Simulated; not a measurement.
# Se4Cs2Fe2, PBE: a self-consistent calculation at fixed positions

Program: an electronic-structure code (development build), plane waves with its own PAW datasets. The cell is a known structure type with other elements put in, then strained and with its atoms displaced. It was generated, and needn't be a real material.

## Input

Lengths are in Å, energies in eV and positions fractional. Keys for the starting density, mixing and convergence are left out.

```yaml
crystal:
  lattice:
    - [-0.002193, -0.011571, 5.628207]
    - [7.535489, 0.017524, -0.002885]
    - [3.783489, 6.406882, -2.82827]
  atoms:
    - { symbol: Se, position: [0.016745, 0.245823, 0.031114] }
    - { symbol: Se, position: [0.970669, 0.778919, 0.974923] }
    - { symbol: Cs, position: [0.369364, 0.661467, 0.616166] }
    - { symbol: Cs, position: [0.715178, 0.326808, 0.358604] }
    - { symbol: Fe, position: [0.267741, 0.994455, 0.022275], spin: 4, spin_axis: [0.50282, 0.85072, 0.15313] }
    - { symbol: Fe, position: [0.756308, 0.02749, 7.0e-05], spin: 4, spin_axis: [-0.37508, -0.63571, 0.67468] }
    - { symbol: Se, position: [0.722012, 0.815838, 0.341611] }
    - { symbol: Se, position: [0.339679, 0.111554, 0.728127] }
kpoints:
  mp_grid: { grid: [4, 3, 3], shift: [0.5, 0.5, 0.5] }
magnetization:
  noncollinear: true
  spin_orbit: false
scf:
  occupations: { method: fermi_dirac, width: 0.0631 }
hamiltonian:
  pseudopotentials: { kind: paw }
  xc: pbe
total_charge: 2
basis:
  ecutwfc: 420
```

## Result

- Free energy: -42194.7814 eV per cell, -5274.3477 eV per atom (its zero depends on the PAW datasets)
- Energy extrapolated to zero smearing: -42194.7416 eV per cell
- Valence electrons: 112
- k-points at the start of the run: 18
- Spin: spinor wavefunctions
- Total spin moment of the cell: about (0.3, 0.5, -0.2) μB

Electrons near each atom are the smooth valence density's integral over a sphere (radii in Å: Se 1.40, Cs 1.40, Fe 1.40). The spheres may overlap, only waves up to 11 Å⁻¹ are summed, and the values aren't ionic charges. The spin moments are the program's own, under a smooth weight round each atom that overlaps its neighbours', so an atom can show some of a neighbour's spin and they needn't add up to the total.

| Atom | Electrons | Spin moment (x, y, z), μB |
|---|---|---|
| Se 1 | 14.91 | 0.01, 0.01, 0.00 |
| Se 2 | 14.82 | 0.01, 0.01, 0.00 |
| Cs 3 | 6.65 | 0.00, 0.00, 0.00 |
| Cs 4 | 6.63 | 0.00, 0.00, 0.00 |
| Fe 5 | 15.45 | 1.32, 2.23, -0.69 |
| Fe 6 | 15.60 | -1.15, -1.95, 0.61 |
| Se 7 | 14.78 | 0.03, 0.05, -0.01 |
| Se 8 | 14.93 | 0.03, 0.05, -0.01 |

Long-wave Fourier components of the smooth valence density, as its integral over the cell times exp(-iG·r), in electrons:

| h k l | d, Å | Re | Im |
|---|---|---|---|
| 0 1 1 | 6.505 | 38.8 | -4.20 |
| 0 1 0 | 6.479 | 42.3 | 1.48 |
| 0 0 1 | 6.392 | 38.3 | -1.16 |
| 1 0 -1 | 5.159 | 4.23 | 2.34 |
| 1 0 0 | 5.143 | 11.1 | 4.58 |
| 1 -1 -1 | 4.511 | -15.7 | 1.50 |
| 1 1 0 | 4.508 | -14.4 | -3.49 |
| 0 2 1 | 3.768 | 32.3 | 6.15 |
| 0 1 2 | 3.717 | 2.77 | 1.99 |
| 0 1 -1 | 3.702 | 18.5 | -10.9 |
| 1 -1 -2 | 3.696 | -5.02 | 2.76 |
| 1 1 -1 | 3.685 | 3.35 | 1.85 |
| 1 1 1 | 3.683 | 2.87 | -1.45 |
| 1 -1 0 | 3.675 | 9.95 | -3.14 |

This state isn't known to be the ground state.
